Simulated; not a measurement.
# AgCd, PBE: a self-consistent calculation at fixed positions

Program: an electronic-structure code (development build), plane waves with its own PAW datasets. The cell is a known structure type with other elements put in, then strained and with its atoms displaced. It was generated, and needn't be a real material.

## Input

Lengths are in Å, energies in eV and positions fractional. Keys for the starting density, mixing and convergence are left out.

```yaml
crystal:
  lattice:
    - [3.445292, 0.000935, 0.012751]
    - [0.000935, 3.463607, 0.000703]
    - [0.012751, 0.000703, 3.456356]
  atoms:
    - { symbol: Ag, position: [0.518408, 0.541153, 0.496944] }
    - { symbol: Cd, position: [0.941523, 0.957598, 0.00151] }
kpoints:
  mp_grid: { grid: [5, 5, 5], shift: [0.0, 0.5, 0.0] }
magnetization:
  spin_polarized: false
scf:
  occupations: { method: fermi_dirac, width: 0.1329 }
  lower_state_search: "off"
hamiltonian:
  pseudopotentials: { kind: paw }
  xc: pbe
basis:
  ecutwfc: 420
```

## Result

- Free energy: -15844.9200 eV per cell, -7922.4600 eV per atom (its zero depends on the PAW datasets)
- Energy extrapolated to zero smearing: -15844.8990 eV per cell
- Valence electrons: 39
- k-points at the start of the run: 63
- Spin: not polarised

Electrons near each atom are the smooth valence density's integral over a sphere (radii in Å: Ag 1.40, Cd 1.40). The spheres may overlap, only waves up to 11 Å⁻¹ are summed, and the values aren't ionic charges.

| Atom | Electrons |
|---|---|
| Ag 1 | 18.03 |
| Cd 2 | 18.73 |

Long-wave Fourier components of the smooth valence density, as its integral over the cell times exp(-iG·r), in electrons:

| h k l | d, Å | Re | Im |
|---|---|---|---|
| 0 1 0 | 3.464 | 0.75 | 7.43 |
| 0 0 1 | 3.456 | 0.81 | -0.41 |
| 1 0 0 | 3.445 | -0.08 | 6.88 |
| 1 0 1 | 2.449 | 21.2 | 2.99 |
| 0 1 1 | 2.447 | 21.3 | 0.40 |
| 0 1 -1 | 2.446 | 21.2 | 0.21 |
| 1 1 0 | 2.443 | 19.0 | 2.89 |
| 1 -1 0 | 2.442 | 21.8 | 2.65 |
| 1 0 -1 | 2.431 | 21.0 | 2.77 |
| 1 1 1 | 2.000 | -0.34 | 8.33 |
| 1 -1 1 | 1.999 | 0.95 | -0.51 |
| 1 1 -1 | 1.990 | -0.32 | 8.71 |
| 1 -1 -1 | 1.990 | 0.89 | -0.01 |
| 0 2 0 | 1.732 | 12.4 | 0.53 |

This state isn't known to be the ground state.
